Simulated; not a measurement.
# Co2TaGa, BLYP: a self-consistent calculation at fixed positions

Program: an electronic-structure code (development build), plane waves with its own PAW datasets. The cell is strained, with displaced atoms. It was generated, and needn't be a real material.

## Input

Lengths are in Å, energies in eV and positions fractional. Keys for the starting density, mixing and convergence are left out.

```yaml
crystal:
  lattice:
    - [0.028143, 2.990476, 3.004288]
    - [2.961004, 0.02383, 3.008601]
    - [2.982344, 3.016129, 0.00249]
  atoms:
    - { symbol: Co, position: [0.236242, 0.22468, 0.327644] }
    - { symbol: Co, position: [0.677217, 0.790664, 0.753797] }
    - { symbol: Ta, position: [0.527883, 0.556778, 0.492562] }
    - { symbol: Ga, position: [0.9974, 0.040952, 0.003276] }
kpoints:
  mp_grid: { grid: [5, 5, 5], shift: [0.5, 0.5, 0.5] }
magnetization:
  spin_polarized: false
scf:
  occupations: { method: fermi_dirac }
  lower_state_search: "off"
hamiltonian:
  pseudopotentials: { kind: paw }
  xc: blyp
basis:
  ecutwfc: 420
```

## Result

- Free energy: -24017.5509 eV per cell, -6004.3877 eV per atom (its zero depends on the PAW datasets)
- Energy extrapolated to zero smearing: -24017.4916 eV per cell
- Valence electrons: 60
- k-points at the start of the run: 63
- Spin: not polarised

Electrons near each atom are the smooth valence density's integral over a sphere (radii in Å: Co 1.39, Ta 1.40, Ga 1.40). The spheres may overlap, only waves up to 11 Å⁻¹ are summed, and the values aren't ionic charges.

| Atom | Electrons |
|---|---|
| Co 1 | 17.25 |
| Co 2 | 17.26 |
| Ta 3 | 11.51 |
| Ga 4 | 12.56 |

Long-wave Fourier components of the smooth valence density, as the integral over the cell of the density times exp(-iG·r), in electrons:

| h k l | d, Å | Re | Im |
|---|---|---|---|
| 1 1 1 | 3.467 | 8.40 | 0.88 |
| 0 0 1 | 3.463 | -3.92 | 1.01 |
| 0 1 0 | 3.430 | 7.93 | -0.09 |
| 1 0 0 | 3.424 | -2.52 | 0.16 |
| 1 1 0 | 3.005 | -10.2 | -11.3 |
| 1 0 1 | 2.991 | -7.52 | -1.27 |
| 0 1 1 | 2.957 | -9.17 | 3.09 |
| 1 1 2 | 2.121 | 27.9 | -8.81 |
| 0 1 -1 | 2.121 | 28.4 | 0.56 |
| 2 1 1 | 2.119 | 28.1 | 0.32 |
| 1 2 1 | 2.110 | 28.7 | -7.98 |
| 1 0 -1 | 2.105 | 28.2 | 9.50 |
| 1 -1 0 | 2.086 | 28.0 | 8.37 |
| 2 2 1 | 1.812 | 1.00 | -1.37 |

This state isn't known to be the ground state. Spin polarisation was switched off, and a magnetic state may lie much lower.
